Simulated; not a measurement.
# HV, a composed functional: a self-consistent calculation at fixed positions

Program: an electronic-structure code (development build), plane waves with its own PAW datasets. The cell is a known structure type with other elements put in, then strained and with its atoms displaced. It was generated, and needn't be a real material.

## Input

Lengths are in Å, energies in eV and positions fractional. Keys for the starting density, mixing and convergence are left out.

```yaml
crystal:
  lattice:
    - [-0.071613, 2.286009, 2.26596]
    - [2.339217, -0.112123, 2.30647]
    - [2.263767, 2.251069, -0.036673]
  atoms:
    - { symbol: H, position: [0.969517, 0.995982, 0.998542] }
    - { symbol: V, position: [0.487664, 0.492925, 0.495485], spin: 2.0 }
kpoints:
  mp_grid: { grid: [7, 6, 7], shift: [0, 0, 0] }
magnetization:
  spin_polarized: true
scf:
  occupations: { method: fermi_dirac }
hamiltonian:
  pseudopotentials: { kind: paw }
  xc: { exchange: pbesol, correlation: pbesol, exx: { coeff: 0.18 } }
basis:
  ecutwfc: 420
```

## Result

- Free energy: -2904.5103 eV per cell, -1452.2551 eV per atom (its zero depends on the PAW datasets)
- Energy extrapolated to zero smearing: -2904.5027 eV per cell
- Valence electrons: 14
- k-points at the start of the run: 148
- Spin: collinear
- Total spin moment of the cell: about 3.6 μB

Electrons near each atom are the smooth valence density's integral over a sphere (radii in Å: H 0.66, V 1.40). The spheres may overlap, only waves up to 11 Å⁻¹ are summed, and the values aren't ionic charges. The spin moments are the program's own, from other spheres that don't overlap.

| Atom | Electrons | Spin moment, μB |
|---|---|---|
| H 1 | 0.57 | 0.02 |
| V 2 | 11.74 | 2.49 |

Long-wave Fourier components of the smooth valence density, as its integral over the cell times exp(-iG·r), in electrons:

| h k l | d, Å | Re | Im |
|---|---|---|---|
| 0 1 0 | 2.768 | -7.24 | -0.34 |
| 1 0 0 | 2.704 | -7.10 | -0.48 |
| 0 0 1 | 2.652 | -7.01 | -0.21 |
| 1 1 1 | 2.596 | -6.83 | -0.99 |
| 0 1 1 | 2.334 | 7.29 | 0.51 |
| 1 0 1 | 2.320 | 7.22 | 0.82 |
| 1 1 0 | 2.304 | 7.17 | 0.93 |
| 1 -1 0 | 1.700 | 4.96 | 0.20 |
| 0 1 -1 | 1.663 | 4.81 | 0.08 |
| 1 2 1 | 1.639 | 4.61 | 0.92 |
| 1 0 -1 | 1.639 | 4.69 | 0.27 |
| 2 1 1 | 1.608 | 4.41 | 1.07 |
| 1 1 2 | 1.596 | 4.44 | 0.82 |
| 1 -1 1 | 1.437 | -3.32 | -0.18 |

This state isn't known to be the ground state.
